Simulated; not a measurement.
# PtI, RPBE with spin-orbit coupling: a self-consistent calculation at fixed positions

Program: an electronic-structure code (development build), plane waves with its own PAW datasets. The cell is a known structure type with other elements put in, then strained and with its atoms displaced. It was generated, and needn't be a real material.

## Input

Lengths are in Å, energies in eV and positions fractional. Keys for the starting density, mixing and convergence are left out.

```yaml
crystal:
  lattice:
    - [4.252606, -0.009962, -0.018093]
    - [-0.009962, 4.194957, 0.118848]
    - [-0.018093, 0.118848, 4.425427]
  atoms:
    - { symbol: Pt, position: [0.070536, 0.906544, 0.081998] }
    - { symbol: I, position: [0.531639, 0.521741, 0.503662] }
kpoints:
  mp_grid: { grid: [4, 4, 4], shift: [0.5, 0.5, 0.0] }
magnetization:
  noncollinear: true
  spin_orbit: true
scf:
  occupations: { method: fermi_dirac }
hamiltonian:
  pseudopotentials: { kind: paw_fr }
  xc: rpbe
basis:
  ecutwfc: 420
```

## Result

- Free energy: -20093.5968 eV per cell, -10046.7984 eV per atom (its zero depends on the PAW datasets)
- Energy extrapolated to zero smearing: -20093.5211 eV per cell
- Valence electrons: 35
- k-points at the start of the run: 32
- Spin: spinor wavefunctions, with every site's spin moment under 0.01 μB

Electrons near each atom are the smooth valence density's integral over a sphere (radii in Å: Pt 1.40, I 1.40). The spheres may overlap, only waves up to 11 Å⁻¹ are summed, and the values aren't ionic charges.

| Atom | Electrons |
|---|---|
| Pt 1 | 16.42 |
| I 2 | 14.90 |

Long-wave Fourier components of the smooth valence density, as its integral over the cell times exp(-iG·r), in electrons:

| h k l | d, Å | Re | Im |
|---|---|---|---|
| 0 0 1 | 4.420 | -0.82 | -6.66 |
| 1 0 0 | 4.253 | -0.09 | -3.41 |
| 0 1 0 | 4.190 | -1.19 | 9.35 |
| 0 1 1 | 3.128 | 21.4 | -0.84 |
| 1 0 -1 | 3.077 | 21.2 | -0.98 |
| 1 0 1 | 3.052 | 16.3 | -11.3 |
| 1 -1 0 | 2.991 | 15.5 | -9.93 |
| 1 1 0 | 2.978 | 20.1 | -1.73 |
| 0 1 -1 | 2.961 | 14.7 | 8.48 |
| 1 -1 -1 | 2.531 | -0.62 | -4.14 |
| 1 1 1 | 2.509 | 0.46 | -0.31 |
| 1 1 -1 | 2.432 | -0.96 | 7.83 |
| 1 -1 1 | 2.427 | -7.97 | -7.95 |
| 0 0 2 | 2.210 | 11.2 | -6.89 |

This state isn't known to be the ground state.
